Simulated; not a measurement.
# Al2TiCu2Na3F6, LDA +U: a self-consistent calculation at fixed positions

Program: an electronic-structure code (development build), plane waves with its own PAW datasets. The cell is a stack of two films. It was generated, and needn't be a real material.

## Input

Lengths are in Å, energies in eV and positions fractional. Keys for the starting density, mixing and convergence are left out.

```yaml
crystal:
  lattice:
    - [5.027867, 0.015524, 0.002218]
    - [-2.500484, 4.334836, -0.020463]
    - [0.004275, -0.043056, 9.54126]
  atoms:
    - { symbol: Al, position: [0.236513, 0.832619, 0.040434] }
    - { symbol: Ti, position: [0.896647, 0.151378, 0.159799], spin: -1.0 }
    - { symbol: Cu, position: [0.569314, 0.483615, 0.096235], spin: 1.0 }
    - { symbol: Cu, position: [0.231013, 0.841082, 0.241975], spin: 1.0 }
    - { symbol: Al, position: [0.623655, 0.504478, 0.874367] }
    - { symbol: Na, position: [0.968994, 0.175764, 0.556036] }
    - { symbol: Na, position: [0.302305, 0.833692, 0.704668] }
    - { symbol: Na, position: [0.637764, 0.50716, 0.404716] }
    - { symbol: F, position: [0.782869, 0.817321, 0.73982] }
    - { symbol: F, position: [0.153964, 0.538251, 0.389663] }
    - { symbol: F, position: [0.578382, 0.998847, 0.387139] }
    - { symbol: F, position: [0.348479, 0.348288, 0.725242] }
    - { symbol: F, position: [0.179186, 0.004311, 0.391541] }
    - { symbol: F, position: [0.782926, 0.36078, 0.71859] }
kpoints:
  mp_grid: { grid: [4, 4, 2], shift: [0.5, 0.5, 0.0] }
magnetization:
  spin_polarized: true
scf:
  occupations: { method: fermi_dirac }
  lower_state_search: "off"
hamiltonian:
  pseudopotentials: { kind: paw }
  xc: lda
  hubbard:
    projectors: all-electron-ortho-atomic
    sites: [{ species: Cu, l: d, u_eff: 5.21 }]
basis:
  ecutwfc: 420
```

## Result

- Free energy: -25750.9528 eV per cell, -1839.3538 eV per atom (its zero depends on the PAW datasets)
- Energy extrapolated to zero smearing: -25750.8740 eV per cell
- Valence electrons: 125
- k-points at the start of the run: 16
- Spin: collinear
- Total spin moment of the cell: about -1.0 μB

Electrons near each atom are the smooth valence density's integral over a sphere (radii in Å: Al 1.40, Ti 1.40, Cu 1.40, Na 1.40, F 0.96). The spheres may overlap, only waves up to 11 Å⁻¹ are summed, and the values aren't ionic charges. The spin moments are the program's own, from other spheres that don't overlap.

| Atom | Electrons | Spin moment, μB |
|---|---|---|
| Al 1 | 2.49 | 0.01 |
| Ti 2 | 10.37 | -0.90 |
| Cu 3 | 18.57 | -0.01 |
| Cu 4 | 19.74 | 0.00 |
| Al 5 | 2.84 | 0.00 |
| Na 6 | 8.48 | 0.00 |
| Na 7 | 8.23 | 0.00 |
| Na 8 | 8.26 | 0.00 |
| F 9 | 6.71 | 0.00 |
| F 10 | 6.67 | 0.00 |
| F 11 | 6.67 | 0.00 |
| F 12 | 6.72 | 0.00 |
| F 13 | 6.78 | 0.00 |
| F 14 | 6.70 | 0.00 |

Long-wave Fourier components of the smooth valence density, as its integral over the cell times exp(-iG·r), in electrons:

| h k l | d, Å | Re | Im |
|---|---|---|---|
| 0 0 1 | 9.541 | -9.96 | -23.6 |
| 0 0 2 | 4.771 | -26.2 | -13.8 |
| 1 0 0 | 4.363 | -6.76 | -4.99 |
| 0 1 0 | 4.342 | -1.85 | 3.17 |
| 1 -1 0 | 4.340 | 0.38 | -11.3 |
| 1 0 -1 | 3.973 | -0.24 | 6.57 |
| 0 1 -1 | 3.966 | -20.3 | 5.85 |
| 1 0 1 | 3.962 | -22.5 | 9.88 |
| 1 -1 1 | 3.958 | 2.54 | 1.57 |
| 1 -1 -1 | 3.942 | 20.5 | -14.3 |
| 0 1 1 | 3.939 | -3.77 | -3.72 |
| 0 1 -2 | 3.226 | -2.87 | -22.1 |
| 1 0 -2 | 3.225 | -11.2 | 14.8 |
| 1 -1 2 | 3.219 | 21.8 | -1.29 |

This state isn't known to be the ground state.
